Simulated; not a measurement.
# Hg2Nd2Cs2Se6, a composed functional: a self-consistent calculation at fixed positions

Program: an electronic-structure code (development build), plane waves with its own PAW datasets. The cell is strained, with displaced atoms. It was generated, and needn't be a real material.

## Input

Lengths are in Å, energies in eV and positions fractional. Keys for the starting density, mixing and convergence are left out.

```yaml
crystal:
  lattice:
    - [4.223683, -0.033162, -0.003272]
    - [2.172395, -7.583501, 0.019333]
    - [0.008481, 0.029766, -10.958572]
  atoms:
    - { symbol: Hg, position: [0.491473, 0.085391, 0.761198] }
    - { symbol: Hg, position: [0.5594, 0.932098, 0.233499] }
    - { symbol: Nd, position: [0.048635, 0.973174, 0.990369] }
    - { symbol: Nd, position: [0.971568, 0.029666, 0.497758] }
    - { symbol: Cs, position: [0.736006, 0.518224, 0.728341] }
    - { symbol: Cs, position: [0.2549, 0.475749, 0.241559] }
    - { symbol: Se, position: [0.398625, 0.257388, 0.947262] }
    - { symbol: Se, position: [0.662922, 0.786534, 0.460089] }
    - { symbol: Se, position: [0.687333, 0.745037, 0.04657] }
    - { symbol: Se, position: [0.434697, 0.25666, 0.529977] }
    - { symbol: Se, position: [0.033386, 0.880285, 0.754209] }
    - { symbol: Se, position: [0.935226, 0.078511, 0.240411] }
kpoints:
  mp_grid: { grid: [5, 3, 2], shift: [0.5, 0.5, 0.5] }
magnetization:
  spin_polarized: false
scf:
  occupations: { method: fermi_dirac, width: 0.03 }
  lower_state_search: "off"
hamiltonian:
  pseudopotentials: { kind: paw }
  xc: { exchange: pbe, correlation: pbe }
basis:
  ecutwfc: 420
```

## Result

- Free energy: -86452.0369 eV per cell, -7204.3364 eV per atom (its zero depends on the PAW datasets)
- Energy extrapolated to zero smearing: -86451.9565 eV per cell
- Valence electrons: 182
- k-points at the start of the run: 15
- Spin: not polarised

Electrons near each atom are the smooth valence density's integral over a sphere (radii in Å: Hg 1.40, Nd 1.40, Cs 1.40, Se 1.40). The spheres may overlap, only waves up to 11 Å⁻¹ are summed, and the values aren't ionic charges.

| Atom | Electrons |
|---|---|
| Hg 1 | 18.79 |
| Hg 2 | 18.99 |
| Nd 3 | 11.65 |
| Nd 4 | 11.73 |
| Cs 5 | 6.72 |
| Cs 6 | 6.70 |
| Se 7 | 15.12 |
| Se 8 | 15.11 |
| Se 9 | 15.20 |
| Se 10 | 15.18 |
| Se 11 | 15.25 |
| Se 12 | 15.52 |

Long-wave Fourier components of the smooth valence density, as its integral over the cell times exp(-iG·r), in electrons:

| h k l | d, Å | Re | Im |
|---|---|---|---|
| 0 0 1 | 10.958 | 3.22 | 0.28 |
| 0 1 0 | 7.566 | 67.5 | 0.51 |
| 0 1 -1 | 6.242 | -12.1 | 8.01 |
| 0 1 1 | 6.210 | 13.4 | 0.99 |
| 0 0 2 | 5.479 | -3.72 | -0.26 |
| 0 1 -2 | 4.449 | -24.3 | -4.46 |
| 0 1 2 | 4.426 | -13.2 | 1.35 |
| 1 1 0 | 4.085 | -23.6 | 23.9 |
| 1 0 0 | 4.051 | -22.0 | 16.2 |
| 1 1 1 | 3.828 | -17.4 | 1.19 |
| 1 1 -1 | 3.827 | 11.2 | -6.42 |
| 1 0 1 | 3.804 | 16.2 | -8.15 |
| 1 0 -1 | 3.796 | -12.5 | -3.00 |
| 0 2 0 | 3.783 | -0.03 | 7.17 |

This state isn't known to be the ground state.
